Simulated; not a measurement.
# FeN, PBE: a self-consistent calculation at fixed positions

Program: an electronic-structure code (development build), plane waves with its own PAW datasets. The cell is a known structure type with other elements put in, at an estimated volume. It was generated, and needn't be a real material.

## Input

Lengths are in Å, energies in eV and positions fractional. Keys for the starting density, mixing and convergence are left out.

```yaml
crystal:
  lattice:
    - [0.0, 2.15965988, 2.15965988]
    - [2.15965988, 0.0, 2.15965988]
    - [2.15965988, 2.15965988, 0.0]
  atoms:
    - { symbol: Fe, position: [0.0, 0.0, 0.0], spin: 5.0 }
    - { symbol: "N", position: [0.5, 0.5, 0.5] }
kpoints:
  mp_grid: { grid: [7, 7, 7], shift: [0.0, 0.0, 0.0] }
magnetization:
  spin_polarized: true
scf:
  occupations: { method: gaussian, width: 0.034 }
hamiltonian:
  pseudopotentials: { kind: paw }
  xc: pbe
basis:
  ecutwfc: 420
```

## Result

- Free energy: -4863.6938 eV per cell, -2431.8469 eV per atom (its zero depends on the PAW datasets)
- Energy extrapolated to zero smearing: -4863.6926 eV per cell
- Valence electrons: 21
- k-points at the start of the run: 20
- Spin: collinear
- Total spin moment of the cell: about 3.3 μB

Electrons near each atom are the smooth valence density's integral over a sphere (radii in Å: Fe 1.40, N 1.02). The spheres may overlap, only waves up to 11 Å⁻¹ are summed, and the values aren't ionic charges. The spin moments are the program's own, from other spheres that don't overlap.

| Atom | Electrons | Spin moment, μB |
|---|---|---|
| Fe 1 | 15.62 | 2.92 |
| N 2 | 4.77 | 0.15 |

Long-wave Fourier components of the smooth valence density, as its integral over the cell times exp(-iG·r), in electrons:

| h k l | d, Å | Re | Im |
|---|---|---|---|
| 0 0 1 | 2.494 | 7.24 | 0.00 |
| 0 1 0 | 2.494 | 7.24 | 0.00 |
| 1 0 0 | 2.494 | 7.24 | 0.00 |
| 1 1 1 | 2.494 | 7.24 | 0.00 |
| 0 1 1 | 2.160 | 11.3 | 0.00 |
| 1 0 1 | 2.160 | 11.3 | 0.00 |
| 1 1 0 | 2.160 | 11.3 | 0.00 |
| 0 1 -1 | 1.527 | 7.18 | 0.00 |
| 1 0 -1 | 1.527 | 7.18 | 0.00 |
| 1 1 2 | 1.527 | 7.18 | 0.00 |
| 1 -1 0 | 1.527 | 7.18 | 0.00 |
| 1 2 1 | 1.527 | 7.18 | 0.00 |
| 2 1 1 | 1.527 | 7.18 | 0.00 |
| 0 1 2 | 1.302 | 4.10 | 0.00 |

This state isn't known to be the ground state.
